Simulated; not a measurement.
# ZrSrO3, PBE0: a self-consistent calculation at fixed positions

Program: an electronic-structure code (development build), plane waves with its own PAW datasets. The cell is a known structure type with other elements put in, at an estimated volume. It was generated, and needn't be a real material.

## Input

Lengths are in Å, energies in eV and positions fractional. Keys for the starting density, mixing and convergence are left out.

```yaml
crystal:
  lattice:
    - [4.027442, 0.0, 0.0]
    - [0.0, 4.027442, 0.0]
    - [0.0, 0.0, 4.027442]
  atoms:
    - { symbol: Zr, position: [0.5, 0.5, 0.5] }
    - { symbol: Sr, position: [0.0, 0.0, 0.0] }
    - { symbol: O, position: [0.5, 0.5, 0.0] }
    - { symbol: O, position: [0.0, 0.5, 0.5] }
    - { symbol: O, position: [0.5, 0.0, 0.5] }
kpoints:
  mp_grid: { grid: [3, 3, 3], shift: [0, 0, 0] }
magnetization:
  spin_polarized: false
scf:
  occupations: { method: fermi_dirac }
hamiltonian:
  pseudopotentials: { kind: paw }
  xc: pbe0
basis:
  ecutwfc: 420
```

## Result

The hybrid ran on the mesh above. Its free energy and density were then corrected to a 5×5×5 mesh, by adding the change that a PBE run showed between the two meshes.

- Free energy: -9443.2612 eV per cell, -1888.6522 eV per atom (its zero depends on the PAW datasets)
- Valence electrons: 40
- k-points at the start of the run: 4
- Spin: not polarised

Electrons near each atom are the smooth valence density's integral over a sphere (radii in Å: Zr 1.40, Sr 1.40, O 0.95). The spheres may overlap, only waves up to 11 Å⁻¹ are summed, and the values aren't ionic charges.

| Atom | Electrons |
|---|---|
| Zr 1 | 10.92 |
| Sr 2 | 7.99 |
| O 3 | 5.84 |
| O 4 | 5.84 |
| O 5 | 5.84 |

Long-wave Fourier components of the smooth valence density, as its integral over the cell times exp(-iG·r), in electrons:

| h k l | d, Å | Re | Im |
|---|---|---|---|
| 0 0 1 | 4.027 | -6.81 | 0.00 |
| 0 1 0 | 4.027 | -6.81 | 0.00 |
| 1 0 0 | 4.027 | -6.81 | 0.00 |
| 0 1 1 | 2.848 | 5.42 | 0.00 |
| 0 1 -1 | 2.848 | 5.42 | 0.00 |
| 1 0 1 | 2.848 | 5.42 | 0.00 |
| 1 0 -1 | 2.848 | 5.42 | 0.00 |
| 1 1 0 | 2.848 | 5.42 | 0.00 |
| 1 -1 0 | 2.848 | 5.42 | 0.00 |
| 1 1 1 | 2.325 | 10.1 | 0.00 |
| 1 1 -1 | 2.325 | 10.1 | 0.00 |
| 1 -1 1 | 2.325 | 10.1 | 0.00 |
| 1 -1 -1 | 2.325 | 10.1 | 0.00 |
| 0 0 2 | 2.014 | 14.9 | 0.00 |

This state isn't known to be the ground state.
